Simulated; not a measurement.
# Re4F12, PBE: a self-consistent calculation at fixed positions

Program: an electronic-structure code (development build), plane waves with its own PAW datasets. The cell is a slab in vacuum. It was generated, and needn't be a real material.

## Input

Lengths are in Å, energies in eV and positions fractional. Keys for the starting density, mixing and convergence are left out.

```yaml
crystal:
  lattice:
    - [4.921328, 0.0, 0.0]
    - [-0.478204, -6.996626, 0.0]
    - [0.0, 0.0, 19.97502759]
  atoms:
    - { symbol: Re, position: [0.907096, 0.121834, 0.40049558] }
    - { symbol: Re, position: [0.396617, 0.589966, 0.5318249] }
    - { symbol: Re, position: [0.863214, 0.589362, 0.40705359] }
    - { symbol: Re, position: [0.404846, 0.09061, 0.52785565] }
    - { symbol: F, position: [0.848235, 0.872892, 0.40543735] }
    - { symbol: F, position: [0.319474, 0.345255, 0.53250195] }
    - { symbol: F, position: [0.193654, 0.062725, 0.45231598] }
    - { symbol: F, position: [0.692393, 0.553714, 0.57630476] }
    - { symbol: F, position: [0.696687, 0.125496, 0.48071412] }
    - { symbol: F, position: [0.195806, 0.61838, 0.59481237] }
    - { symbol: F, position: [0.941925, 0.363863, 0.40599963] }
    - { symbol: F, position: [0.467457, 0.827995, 0.53706216] }
    - { symbol: F, position: [0.120684, 0.62429, 0.47813776] }
    - { symbol: F, position: [0.6167, 0.099237, 0.59950442] }
    - { symbol: F, position: [0.616226, 0.57, 0.46618195] }
    - { symbol: F, position: [0.10481, 0.058153, 0.58655126] }
kpoints:
  mp_grid: { grid: [4, 3, 1], shift: [0.5, 0.0, 0.0] }
magnetization:
  spin_polarized: false
scf:
  occupations: { method: fermi_dirac }
hamiltonian:
  pseudopotentials: { kind: paw }
  xc: pbe
basis:
  ecutwfc: 420
efield:
  axis: 3
  dipole_correction: true
```

## Result

- Free energy: -53139.5010 eV per cell, -3321.2188 eV per atom (its zero depends on the PAW datasets)
- Energy extrapolated to zero smearing: -53139.3096 eV per cell
- Valence electrons: 144
- k-points at the start of the run: 6
- Spin: not polarised

Electrons near each atom are the smooth valence density's integral over a sphere (radii in Å: Re 1.40, F 0.96). The spheres may overlap, only waves up to 11 Å⁻¹ are summed, and the values aren't ionic charges.

| Atom | Electrons |
|---|---|
| Re 1 | 15.38 |
| Re 2 | 18.04 |
| Re 3 | 15.52 |
| Re 4 | 15.82 |
| F 5 | 6.95 |
| F 6 | 7.04 |
| F 7 | 6.97 |
| F 8 | 6.87 |
| F 9 | 7.02 |
| F 10 | 7.00 |
| F 11 | 7.25 |
| F 12 | 7.08 |
| F 13 | 7.00 |
| F 14 | 6.82 |
| F 15 | 7.21 |
| F 16 | 6.74 |

Long-wave Fourier components of the smooth valence density, as its integral over the cell times exp(-iG·r), in electrons:

| h k l | d, Å | Re | Im |
|---|---|---|---|
| 0 0 1 | 19.975 | -129 | -6.47 |
| 0 0 2 | 9.988 | 90.0 | 8.31 |
| 0 1 0 | 6.997 | -1.28 | -1.46 |
| 0 0 3 | 6.658 | -41.7 | -4.09 |
| 0 1 1 | 6.603 | -0.34 | 1.25 |
| 0 1 -1 | 6.603 | 3.82 | 0.31 |
| 0 1 2 | 5.730 | 0.49 | 0.23 |
| 0 1 -2 | 5.730 | -6.07 | 1.36 |
| 0 0 4 | 4.994 | 0.24 | -3.92 |
| 1 0 0 | 4.910 | -0.51 | 2.54 |
| 0 1 3 | 4.823 | 0.43 | -2.11 |
| 0 1 -3 | 4.823 | 6.96 | -2.32 |
| 1 0 1 | 4.768 | 20.5 | -19.5 |
| 1 0 -1 | 4.768 | -11.4 | 21.1 |

This state isn't known to be the ground state.
